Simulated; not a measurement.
# Pb4Y2I2O8H10Se5, r2SCAN: a self-consistent calculation at fixed positions

Program: an electronic-structure code (development build), plane waves with its own PAW datasets. The cell is a stack of two films. It was generated, and needn't be a real material.

## Input

Lengths are in Å, energies in eV and positions fractional. Keys for the starting density, mixing and convergence are left out.

```yaml
crystal:
  lattice:
    - [9.868297, -0.009324, 0.013677]
    - [-0.468351, -3.938386, 0.125325]
    - [0.020417, -0.463658, 14.689721]
  atoms:
    - { symbol: Pb, position: [0.200776, 0.142115, 0.208359] }
    - { symbol: Pb, position: [0.358072, 0.149002, 0.450099] }
    - { symbol: Pb, position: [0.634755, 0.15837, 0.082958] }
    - { symbol: Pb, position: [0.79987, 0.188985, 0.330226] }
    - { symbol: "Y", position: [0.361336, 0.689945, 0.016751] }
    - { symbol: "Y", position: [0.510762, 0.66307, 0.261281] }
    - { symbol: I, position: [0.928598, 0.615409, 0.138595] }
    - { symbol: I, position: [0.075081, 0.665336, 0.385282] }
    - { symbol: O, position: [0.30629, 0.67356, 0.16841] }
    - { symbol: O, position: [0.449315, 0.652998, 0.432022] }
    - { symbol: O, position: [0.231121, 0.186915, 0.058068] }
    - { symbol: O, position: [0.374507, 0.155221, 0.296492] }
    - { symbol: O, position: [0.558051, 0.629106, 0.111311] }
    - { symbol: O, position: [0.70337, 0.683015, 0.357924] }
    - { symbol: O, position: [0.626954, 0.180763, 0.229359] }
    - { symbol: O, position: [0.758772, 0.178055, 0.477784] }
    - { symbol: H, position: [0.081251, 0.632618, 0.57534] }
    - { symbol: H, position: [0.705918, 0.940409, 0.665924] }
    - { symbol: H, position: [0.351463, 0.272675, 0.758393] }
    - { symbol: H, position: [0.987002, 0.602331, 0.858454] }
    - { symbol: H, position: [0.609119, 0.878148, 0.945705] }
    - { symbol: H, position: [0.774404, 0.465218, 0.532355] }
    - { symbol: H, position: [0.397443, 0.797132, 0.622296] }
    - { symbol: H, position: [0.025376, 0.129849, 0.715278] }
    - { symbol: H, position: [0.657424, 0.428451, 0.796841] }
    - { symbol: H, position: [0.29143, 0.74393, 0.900641] }
    - { symbol: Se, position: [0.934606, 0.109858, 0.547383] }
    - { symbol: Se, position: [0.561494, 0.39437, 0.637209] }
    - { symbol: Se, position: [0.189282, 0.664041, 0.743113] }
    - { symbol: Se, position: [0.81373, 0.989697, 0.828669] }
    - { symbol: Se, position: [0.446807, 0.260714, 0.91699] }
kpoints:
  mp_grid: { grid: [2, 5, 2], shift: [0.5, 0.0, 0.5] }
magnetization:
  spin_polarized: false
scf:
  occupations: { method: fermi_dirac, width: 0.0833 }
  lower_state_search: "off"
hamiltonian:
  pseudopotentials: { kind: paw }
  xc: r2scan
basis:
  ecutwfc: 500
```

## Result

- Free energy: -102537.8910 eV per cell, -3307.6739 eV per atom (its zero depends on the PAW datasets)
- Energy extrapolated to zero smearing: -102537.7527 eV per cell
- Valence electrons: 250
- k-points at the start of the run: 10
- Spin: not polarised

Electrons near each atom are the smooth valence density's integral over a sphere (radii in Å: Pb 1.40, Y 1.40, I 1.40, O 0.95, H 0.66, Se 1.40). The spheres may overlap, only waves up to 11 Å⁻¹ are summed, and the values aren't ionic charges.

| Atom | Electrons |
|---|---|
| Pb 1 | 11.96 |
| Pb 2 | 11.99 |
| Pb 3 | 12.10 |
| Pb 4 | 12.00 |
| Y 5 | 9.13 |
| Y 6 | 8.90 |
| I 7 | 15.05 |
| I 8 | 15.06 |
| O 9 | 5.67 |
| O 10 | 5.59 |
| O 11 | 5.56 |
| O 12 | 5.70 |
| O 13 | 5.75 |
| O 14 | 5.60 |
| O 15 | 5.74 |
| O 16 | 5.51 |
| H 17 | 0.43 |
| H 18 | 0.41 |
| H 19 | 0.41 |
| H 20 | 0.40 |
| H 21 | 0.46 |
| H 22 | 0.44 |
| H 23 | 0.42 |
| H 24 | 0.41 |
| H 25 | 0.40 |
| H 26 | 0.60 |
| Se 27 | 14.71 |
| Se 28 | 14.53 |
| Se 29 | 14.48 |
| Se 30 | 14.50 |
| Se 31 | 14.99 |

Long-wave Fourier components of the smooth valence density, as its integral over the cell times exp(-iG·r), in electrons:

| h k l | d, Å | Re | Im |
|---|---|---|---|
| 0 0 1 | 14.667 | -4.47 | -41.2 |
| 1 0 0 | 9.800 | -21.7 | -0.18 |
| 1 0 1 | 8.187 | -21.9 | -5.18 |
| 1 0 -1 | 8.110 | -18.3 | -11.6 |
| 0 0 2 | 7.334 | -8.03 | -0.17 |
| 1 0 2 | 5.901 | -8.08 | 2.01 |
| 1 0 -2 | 5.843 | -10.9 | -0.14 |
| 2 0 0 | 4.900 | 1.23 | 14.4 |
| 0 0 3 | 4.889 | -12.0 | -16.3 |
| 2 0 1 | 4.662 | -10.4 | 2.64 |
| 2 0 -1 | 4.633 | -7.19 | 1.18 |
| 1 0 3 | 4.393 | -36.3 | -26.6 |
| 1 0 -3 | 4.357 | -14.0 | 11.0 |
| 2 0 2 | 4.094 | -1.37 | 12.7 |

This state isn't known to be the ground state.
